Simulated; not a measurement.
# PC3H9, r2SCAN: a self-consistent calculation at fixed positions

Program: an electronic-structure code (development build), plane waves with its own PAW datasets. The system is an isolated atom, molecule or cluster in a periodic box.

## Input

Lengths are in Å, energies in eV and positions fractional. Keys for the starting density, mixing and convergence are left out.

```yaml
crystal:
  lattice:
    - [14.557095, 0.0, 0.0]
    - [0.0, 14.557095, 0.0]
    - [0.0, 0.0, 14.557095]
  atoms:
    - { symbol: P, position: [0.5, 0.5, 0.5] }
    - { symbol: C, position: [0.616372024, 0.5, 0.547807584] }
    - { symbol: H, position: [0.612368529, 0.5, 0.622578055] }
    - { symbol: H, position: [0.652657841, 0.438786724, 0.524506821] }
    - { symbol: H, position: [0.652657841, 0.561213276, 0.524506821] }
    - { symbol: C, position: [0.441813988, 0.600781129, 0.547807584] }
    - { symbol: H, position: [0.443815736, 0.597314, 0.622578055] }
    - { symbol: H, position: [0.476683332, 0.662812206, 0.524506821] }
    - { symbol: H, position: [0.370658827, 0.60159893, 0.524506821] }
    - { symbol: C, position: [0.441813988, 0.399218871, 0.547807584] }
    - { symbol: H, position: [0.443815736, 0.402686, 0.622578055] }
    - { symbol: H, position: [0.370658827, 0.39840107, 0.524506821] }
    - { symbol: H, position: [0.476683332, 0.337187794, 0.524506821] }
kpoints:
  mp_grid: { grid: [1, 1, 1], shift: [0.0, 0.0, 0.0] }
magnetization:
  spin_polarized: false
scf:
  occupations: { method: fermi_dirac }
  lower_state_search: "off"
hamiltonian:
  pseudopotentials: { kind: paw }
  xc: r2scan
basis:
  ecutwfc: 500
```

## Result

- Free energy: -1659.6231 eV per cell, -127.6633 eV per atom (its zero depends on the PAW datasets)
- Energy extrapolated to zero smearing: -1659.6231 eV per cell
- Valence electrons: 26
- k-points at the start of the run: 1
- Spin: not polarised

Electrons near each atom are the smooth valence density's integral over a sphere (radii in Å: P 1.39, C 1.06, H 0.66). The spheres may overlap, only waves up to 11 Å⁻¹ are summed, and the values aren't ionic charges.

| Atom | Electrons |
|---|---|
| P 1 | 5.40 |
| C 2 | 4.54 |
| H 3 | 0.88 |
| H 4 | 0.87 |
| H 5 | 0.87 |
| C 6 | 4.54 |
| H 7 | 0.88 |
| H 8 | 0.87 |
| H 9 | 0.87 |
| C 10 | 4.54 |
| H 11 | 0.88 |
| H 12 | 0.87 |
| H 13 | 0.87 |

Long-wave Fourier components of the smooth valence density, as its integral over the cell times exp(-iG·r), in electrons:

| h k l | d, Å | Re | Im |
|---|---|---|---|
| 0 0 1 | 14.557 | -23.9 | 6.30 |
| 0 1 0 | 14.557 | -22.1 | 0.00 |
| 1 0 0 | 14.557 | -22.1 | -0.34 |
| 0 1 1 | 10.293 | 20.2 | -5.26 |
| 0 1 -1 | 10.293 | 20.2 | 5.26 |
| 1 0 1 | 10.293 | 20.3 | -4.95 |
| 1 0 -1 | 10.293 | 20.1 | 5.57 |
| 1 1 0 | 10.293 | 18.6 | -0.63 |
| 1 -1 0 | 10.293 | 18.6 | -0.63 |
| 1 1 1 | 8.405 | -16.8 | 4.91 |
| 1 1 -1 | 8.405 | -17.2 | -3.75 |
| 1 -1 1 | 8.405 | -16.8 | 4.91 |
| 1 -1 -1 | 8.405 | -17.2 | -3.75 |
| 0 0 2 | 7.279 | 18.5 | -10.5 |

This state isn't known to be the ground state.
